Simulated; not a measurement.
# O6W2, LDA with spin-orbit coupling: a self-consistent calculation at fixed positions

Program: an electronic-structure code (development build), plane waves with its own PAW datasets. The cell is strained, with displaced atoms. It was generated, and needn't be a real material.

## Input

Lengths are in Å, energies in eV and positions fractional. Keys for the starting density, mixing and convergence are left out.

```yaml
crystal:
  lattice:
    - [5.50890364, 0.07923094, -0.10168656]
    - [0.07923094, 5.68196432, -0.16710866]
    - [-0.06851676, -0.1125984, 3.74949782]
  atoms:
    - { symbol: O, position: [0.24238483, 0.24847784, 0.47672139] }
    - { symbol: O, position: [0.75531168, 0.75689119, 0.50007402] }
    - { symbol: W, position: [0.23793243, 0.24779481, 0.94778825], spin: 1, spin_axis: [-0.01826, -0.03001, 0.99938] }
    - { symbol: W, position: [0.74893884, 0.74818824, 0.06907401], spin: 1, spin_axis: [-0.01826, -0.03001, 0.99938] }
    - { symbol: O, position: [0.0050805, 0.98232393, 0.99927517] }
    - { symbol: O, position: [0.49851509, 0.00179285, 0.00665971] }
    - { symbol: O, position: [0.48677854, 0.48318312, 0.98519068] }
    - { symbol: O, position: [0.01130244, 0.49942101, 0.00175262] }
kpoints:
  mp_grid: { grid: [3, 3, 5], shift: [0.0, 0.5, 0.5] }
magnetization:
  noncollinear: true
  spin_orbit: true
scf:
  occupations: { method: fermi_dirac }
hamiltonian:
  pseudopotentials: { kind: paw_fr }
  xc: lda
basis:
  ecutwfc: 420
```

## Result

- Free energy: -23638.6039 eV per cell, -2954.8255 eV per atom (its zero depends on the PAW datasets)
- Energy extrapolated to zero smearing: -23638.6016 eV per cell
- Valence electrons: 64
- k-points at the start of the run: 45
- Spin: spinor wavefunctions, with every site's spin moment under 0.01 μB

Electrons near each atom are the smooth valence density's integral over a sphere (radii in Å: O 0.95, W 1.40). The spheres may overlap, only waves up to 11 Å⁻¹ are summed, and the values aren't ionic charges.

| Atom | Electrons |
|---|---|
| O 1 | 5.83 |
| O 2 | 5.97 |
| W 3 | 13.43 |
| W 4 | 13.55 |
| O 5 | 5.63 |
| O 6 | 5.66 |
| O 7 | 5.63 |
| O 8 | 5.72 |

Long-wave Fourier components of the smooth valence density, as its integral over the cell times exp(-iG·r), in electrons:

| h k l | d, Å | Re | Im |
|---|---|---|---|
| 0 1 0 | 5.673 | 0.34 | -0.11 |
| 1 0 0 | 5.505 | 1.18 | -1.12 |
| 1 1 0 | 4.004 | -28.3 | 0.89 |
| 1 -1 0 | 3.899 | 27.8 | 0.21 |
| 0 0 1 | 3.743 | 26.1 | -1.38 |
| 0 1 -1 | 3.212 | -5.28 | 0.16 |
| 1 0 -1 | 3.147 | -4.81 | -1.06 |
| 1 0 1 | 3.045 | 4.94 | -1.22 |
| 0 1 1 | 3.043 | 4.60 | -0.80 |
| 0 2 0 | 2.836 | -4.89 | 1.80 |
| 1 1 -1 | 2.831 | -3.86 | -1.24 |
| 2 0 0 | 2.752 | -4.49 | -1.26 |
| 1 -1 1 | 2.721 | 3.26 | -0.94 |
| 1 -1 -1 | 2.680 | 3.36 | 0.36 |

This state isn't known to be the ground state.
